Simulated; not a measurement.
# Eu2Lu2Cu2Te5Se, a composed functional: a self-consistent calculation at fixed positions

Program: an electronic-structure code (development build), plane waves with its own PAW datasets. The cell is a crystal's, with a point defect. It was generated, and needn't be a real material.

## Input

Lengths are in Å, energies in eV and positions fractional. Keys for the starting density, mixing and convergence are left out.

```yaml
crystal:
  lattice:
    - [4.295502, -0.011113, -0.059814]
    - [2.166241, -7.166718, 0.070859]
    - [0.154873, 0.156815, -11.161813]
  atoms:
    - { symbol: Eu, position: [0.771842, 0.484925, 0.74691] }
    - { symbol: Eu, position: [0.256089, 0.514998, 0.24424] }
    - { symbol: Lu, position: [0.007093, 0.988024, 0.996814] }
    - { symbol: Lu, position: [0.990296, 0.00335, 0.504055] }
    - { symbol: Cu, position: [0.471133, 0.06664, 0.744986] }
    - { symbol: Cu, position: [0.513995, 0.944054, 0.242928] }
    - { symbol: Te, position: [0.083681, 0.838409, 0.747677] }
    - { symbol: Se, position: [0.919609, 0.161385, 0.252313] }
    - { symbol: Te, position: [0.366446, 0.285534, 0.938872] }
    - { symbol: Te, position: [0.639044, 0.713364, 0.441398] }
    - { symbol: Te, position: [0.620079, 0.725221, 0.057541] }
    - { symbol: Te, position: [0.360817, 0.282629, 0.558418] }
kpoints:
  mp_grid: { grid: [5, 3, 2], shift: [0.0, 0.0, 0.0] }
magnetization:
  spin_polarized: false
scf:
  occupations: { method: fermi_dirac }
  lower_state_search: "off"
hamiltonian:
  pseudopotentials: { kind: paw }
  xc:
    exchange: { pbe: { weight: 1.0, kappa: 0.878, mu: 0.2384 } }
    correlation: pbe
basis:
  ecutwfc: 420
```

## Result

- Free energy: -100839.8740 eV per cell, -8403.3228 eV per atom (its zero depends on the PAW datasets)
- Energy extrapolated to zero smearing: -100839.0197 eV per cell
- Valence electrons: 218
- k-points at the start of the run: 16
- Spin: not polarised

Electrons near each atom are the smooth valence density's integral over a sphere (radii in Å: Eu 1.40, Lu 1.40, Cu 1.40, Te 1.40, Se 1.40). The spheres may overlap, only waves up to 11 Å⁻¹ are summed, and the values aren't ionic charges.

| Atom | Electrons |
|---|---|
| Eu 1 | 14.73 |
| Eu 2 | 14.68 |
| Lu 3 | 22.79 |
| Lu 4 | 22.77 |
| Cu 5 | 18.47 |
| Cu 6 | 18.36 |
| Te 7 | 14.28 |
| Se 8 | 15.02 |
| Te 9 | 14.22 |
| Te 10 | 14.18 |
| Te 11 | 14.27 |
| Te 12 | 14.24 |

Long-wave Fourier components of the smooth valence density, as its integral over the cell times exp(-iG·r), in electrons:

| h k l | d, Å | Re | Im |
|---|---|---|---|
| 0 0 1 | 11.155 | 0.00 | 1.20 |
| 0 1 0 | 7.159 | 53.2 | -0.19 |
| 0 1 -1 | 6.104 | -11.1 | 3.10 |
| 0 1 1 | 5.949 | 11.9 | 2.96 |
| 0 0 2 | 5.578 | -6.62 | -3.93 |
| 0 1 -2 | 4.461 | 13.3 | 5.41 |
| 0 1 2 | 4.341 | 14.9 | 1.42 |
| 1 1 0 | 4.120 | 2.99 | -0.16 |
| 1 0 0 | 4.107 | -1.59 | -1.66 |
| 1 0 1 | 3.898 | 3.53 | -1.03 |
| 1 1 1 | 3.888 | -9.28 | -2.30 |
| 1 1 -1 | 3.841 | 10.1 | 2.62 |
| 1 0 -1 | 3.811 | -6.95 | -5.13 |
| 0 0 3 | 3.718 | -0.45 | 4.04 |

This state isn't known to be the ground state.
